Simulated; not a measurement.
# Fe2Ti2O6, a composed functional +U: a self-consistent calculation at fixed positions

Program: an electronic-structure code (development build), plane waves with its own PAW datasets. The cell matches entry 1011033 of the Crystallography Open Database, at 1.007 times its volume per atom.

## Input

Lengths are in Å, energies in eV and positions fractional. Keys for the starting density, mixing and convergence are left out.

```yaml
crystal:
  lattice:
    - [0.0, -2.86989, 4.210046]
    - [2.345986, -1.653074, -4.210046]
    - [3.187047, 1.653074, 4.210046]
  atoms:
    - { symbol: Fe, position: [0.642, 0.358, 0.074] }
    - { symbol: Fe, position: [0.358, 0.642, 0.926] }
    - { symbol: Ti, position: [0.858, 0.142, 0.426] }
    - { symbol: Ti, position: [0.142, 0.858, 0.574] }
    - { symbol: O, position: [0.055, 0.555, 0.75] }
    - { symbol: O, position: [0.445, 0.25, 0.75] }
    - { symbol: O, position: [0.75, 0.945, 0.75] }
    - { symbol: O, position: [0.945, 0.445, 0.25] }
    - { symbol: O, position: [0.555, 0.75, 0.25] }
    - { symbol: O, position: [0.25, 0.055, 0.25] }
kpoints:
  mp_grid: { grid: [4, 4, 4], shift: [0.0, 0.0, 0.0] }
magnetization:
  spin_polarized: false
scf:
  occupations: { method: fermi_dirac, width: 0.0138 }
  lower_state_search: "off"
hamiltonian:
  pseudopotentials: { kind: paw }
  xc: { exchange: { rpbe: 0.68, rpw86: 0.32 }, correlation: lyp }
  hubbard:
    projectors: all-electron-ortho-atomic
    sites: [{ species: Fe, l: d, u_eff: 3.87 }]
basis:
  ecutwfc: 420
```

## Result

- Free energy: -17435.1215 eV per cell, -1743.5121 eV per atom (its zero depends on the PAW datasets)
- Energy extrapolated to zero smearing: -17435.1215 eV per cell
- Valence electrons: 92
- k-points at the start of the run: 14
- Spin: not polarised

Electrons near each atom are the smooth valence density's integral over a sphere (radii in Å: Fe 1.40, Ti 1.40, O 0.95). The spheres may overlap, only waves up to 11 Å⁻¹ are summed, and the values aren't ionic charges.

| Atom | Electrons |
|---|---|
| Fe 1 | 15.95 |
| Fe 2 | 15.95 |
| Ti 3 | 11.41 |
| Ti 4 | 11.41 |
| O 5 | 5.74 |
| O 6 | 5.74 |
| O 7 | 5.74 |
| O 8 | 5.74 |
| O 9 | 5.74 |
| O 10 | 5.74 |

Eigenvalues of the Hubbard occupation matrices (for one spin):

- Fe 1 3d: 0.16 0.16 0.98 0.98 0.98
- Fe 2 3d: 0.16 0.16 0.98 0.98 0.98

Long-wave Fourier components of the smooth valence density, as its integral over the cell times exp(-iG·r), in electrons:

| h k l | d, Å | Re | Im |
|---|---|---|---|
| 0 0 1 | 4.686 | 7.68 | 0.00 |
| 1 0 0 | 4.210 | -5.47 | 0.00 |
| 0 1 0 | 4.210 | -5.47 | 0.00 |
| 1 -1 1 | 4.210 | -5.47 | 0.00 |
| 1 0 1 | 3.737 | -12.0 | 0.00 |
| 1 -1 0 | 3.737 | -12.0 | 0.00 |
| 0 1 -1 | 3.737 | -12.0 | 0.00 |
| 1 0 -1 | 2.749 | -29.1 | 0.00 |
| 0 1 1 | 2.749 | -29.1 | 0.00 |
| 1 -1 2 | 2.749 | -29.1 | 0.00 |
| 1 1 0 | 2.548 | 21.6 | 0.00 |
| 2 -1 1 | 2.548 | 21.6 | 0.00 |
| 1 -2 1 | 2.548 | 21.6 | 0.00 |
| 1 0 2 | 2.371 | 1.96 | 0.00 |

This state isn't known to be the ground state.
